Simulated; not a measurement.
# P7N8, PBE: a self-consistent calculation at fixed positions

Program: an electronic-structure code (development build), plane waves with its own PAW datasets. The system is an isolated atom, molecule or cluster in a periodic box.

## Input

Lengths are in Å, energies in eV and positions fractional. Keys for the starting density, mixing and convergence are left out.

```yaml
crystal:
  lattice:
    - [14.623436, 0.0, 0.0]
    - [0.0, 14.623436, 0.0]
    - [0.0, 0.0, 14.623436]
  atoms:
    - { symbol: P, position: [0.5, 0.5, 0.5] }
    - { symbol: P, position: [0.371102795, 0.390196629, 0.610936711] }
    - { symbol: "N", position: [0.289555114, 0.506086839, 0.369253162] }
    - { symbol: "N", position: [0.409474124, 0.459634647, 0.537356239] }
    - { symbol: "N", position: [0.568247214, 0.305861873, 0.369253162] }
    - { symbol: P, position: [0.349393859, 0.587378175, 0.391893307] }
    - { symbol: "N", position: [0.306896773, 0.643841615, 0.471699819] }
    - { symbol: P, position: [0.628085959, 0.387153209, 0.391893307] }
    - { symbol: P, position: [0.49122285, 0.627423168, 0.674895121] }
    - { symbol: P, position: [0.507965903, 0.624379749, 0.327934897] }
    - { symbol: P, position: [0.649794894, 0.590421594, 0.610936711] }
    - { symbol: "N", position: [0.585588873, 0.44361665, 0.471699819] }
    - { symbol: "N", position: [0.688166224, 0.659859613, 0.537356239] }
    - { symbol: "N", position: [0.538910803, 0.566955229, 0.583202533] }
    - { symbol: "N", position: [0.46134306, 0.561348929, 0.413967449] }
kpoints:
  mp_grid: { grid: [1, 1, 1], shift: [0.0, 0.0, 0.0] }
magnetization:
  spin_polarized: false
scf:
  occupations: { method: fermi_dirac }
  lower_state_search: "off"
hamiltonian:
  pseudopotentials: { kind: paw }
  xc: pbe
basis:
  ecutwfc: 420
```

## Result

- Free energy: -8343.0518 eV per cell, -556.2035 eV per atom (its zero depends on the PAW datasets)
- Energy extrapolated to zero smearing: -8342.7158 eV per cell
- Valence electrons: 75
- k-points at the start of the run: 1
- Spin: not polarised

Electrons near each atom are the smooth valence density's integral over a sphere (radii in Å: P 1.39, N 1.02). The spheres may overlap, only waves up to 11 Å⁻¹ are summed, and the values aren't ionic charges.

| Atom | Electrons |
|---|---|
| P 1 | 8.11 |
| P 2 | 4.84 |
| N 3 | 4.81 |
| N 4 | 5.31 |
| N 5 | 4.82 |
| P 6 | 7.24 |
| N 7 | 4.74 |
| P 8 | 6.41 |
| P 9 | 4.47 |
| P 10 | 4.60 |
| P 11 | 5.80 |
| N 12 | 5.41 |
| N 13 | 4.72 |
| N 14 | 5.33 |
| N 15 | 5.39 |

Long-wave Fourier components of the smooth valence density, as its integral over the cell times exp(-iG·r), in electrons:

| h k l | d, Å | Re | Im |
|---|---|---|---|
| 0 0 1 | 14.623 | -58.4 | -6.89 |
| 0 1 0 | 14.623 | -57.4 | 10.3 |
| 1 0 0 | 14.623 | -53.3 | -2.87 |
| 0 1 1 | 10.340 | 41.3 | -3.03 |
| 0 1 -1 | 10.340 | 49.3 | -12.1 |
| 1 0 1 | 10.340 | 36.7 | 5.82 |
| 1 0 -1 | 10.340 | 45.1 | -1.88 |
| 1 1 0 | 10.340 | 43.2 | -0.23 |
| 1 -1 0 | 10.340 | 39.0 | 9.76 |
| 1 1 1 | 8.443 | -25.7 | -10.7 |
| 1 1 -1 | 8.443 | -41.9 | 9.30 |
| 1 -1 1 | 8.443 | -29.8 | 0.56 |
| 1 -1 -1 | 8.443 | -32.1 | -12.6 |
| 0 0 2 | 7.312 | 23.8 | 8.76 |

This state isn't known to be the ground state.
